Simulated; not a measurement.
# Bi2Ba2S8B2, a composed functional: a self-consistent calculation at fixed positions

Program: an electronic-structure code (development build), plane waves with its own PAW datasets. The cell is strained, with displaced atoms. It was generated, and needn't be a real material.

## Input

Lengths are in Å, energies in eV and positions fractional. Keys for the starting density, mixing and convergence are left out.

```yaml
crystal:
  lattice:
    - [-0.006191, 6.323477, -0.044812]
    - [7.513332, -3.169167, 0.014495]
    - [1.531499, 0.05162, -7.421078]
  atoms:
    - { symbol: Bi, position: [0.458031, 0.909261, 0.256788] }
    - { symbol: Bi, position: [0.549205, 0.097208, 0.745366] }
    - { symbol: Ba, position: [0.816521, 0.637072, 0.694143] }
    - { symbol: Ba, position: [0.17551, 0.361848, 0.304858] }
    - { symbol: S, position: [0.34955, 0.68483, 0.553232] }
    - { symbol: S, position: [0.655722, 0.324311, 0.451329] }
    - { symbol: S, position: [0.960701, 0.927304, 0.317916] }
    - { symbol: S, position: [0.03142, 0.070552, 0.683109] }
    - { symbol: S, position: [0.612391, 0.715043, 0.070473] }
    - { symbol: S, position: [0.894718, 0.285043, 0.926797] }
    - { symbol: S, position: [0.395367, 0.286499, 0.933111] }
    - { symbol: S, position: [0.106359, 0.720603, 0.068998] }
    - { symbol: B, position: [0.896372, 0.791278, 0.156288] }
    - { symbol: B, position: [0.104898, 0.20869, 0.843024] }
kpoints:
  mp_grid: { grid: [3, 3, 3], shift: [0.0, 0.5, 0.0] }
magnetization:
  spin_polarized: false
scf:
  occupations: { method: fermi_dirac }
  lower_state_search: "off"
hamiltonian:
  pseudopotentials: { kind: paw }
  xc:
    exchange: { pbe: { weight: 1.0, kappa: 0.471, mu: 0.2115 } }
    correlation: lda
basis:
  ecutwfc: 420
```

## Result

- Free energy: -44550.3153 eV per cell, -3182.1654 eV per atom (its zero depends on the PAW datasets)
- Energy extrapolated to zero smearing: -44550.3153 eV per cell
- Valence electrons: 104
- k-points at the start of the run: 14
- Spin: not polarised

Electrons near each atom are the smooth valence density's integral over a sphere (radii in Å: Bi 1.40, Ba 1.40, S 1.32, B 1.15). The spheres may overlap, only waves up to 11 Å⁻¹ are summed, and the values aren't ionic charges.

| Atom | Electrons |
|---|---|
| Bi 1 | 12.69 |
| Bi 2 | 12.70 |
| Ba 3 | 7.33 |
| Ba 4 | 7.32 |
| S 5 | 5.30 |
| S 6 | 5.31 |
| S 7 | 5.59 |
| S 8 | 5.58 |
| S 9 | 5.51 |
| S 10 | 5.52 |
| S 11 | 5.48 |
| S 12 | 5.53 |
| B 13 | 3.44 |
| B 14 | 3.34 |

Long-wave Fourier components of the smooth valence density, as the integral over the cell of the density times exp(-iG·r), in electrons:

| h k l | d, Å | Re | Im |
|---|---|---|---|
| 0 0 1 | 7.419 | 1.06 | 0.18 |
| 0 1 0 | 7.354 | 13.2 | -0.21 |
| 0 1 1 | 5.851 | 16.1 | -0.48 |
| 1 -1 0 | 5.819 | -8.84 | 0.00 |
| 1 0 0 | 5.799 | -9.52 | 1.16 |
| 1 0 1 | 4.790 | -8.34 | -0.28 |
| 0 1 -1 | 4.761 | -15.5 | 0.17 |
| 1 -1 -1 | 4.736 | -8.69 | -0.17 |
| 1 -1 1 | 4.436 | 11.8 | -0.42 |
| 1 0 -1 | 4.375 | 11.9 | -0.10 |
| 1 -2 0 | 3.883 | -10.2 | -0.18 |
| 1 1 0 | 3.865 | -10.1 | 0.14 |
| 0 0 2 | 3.709 | -17.4 | 0.06 |
| 1 1 1 | 3.693 | -11.2 | 1.48 |

This state isn't known to be the ground state.
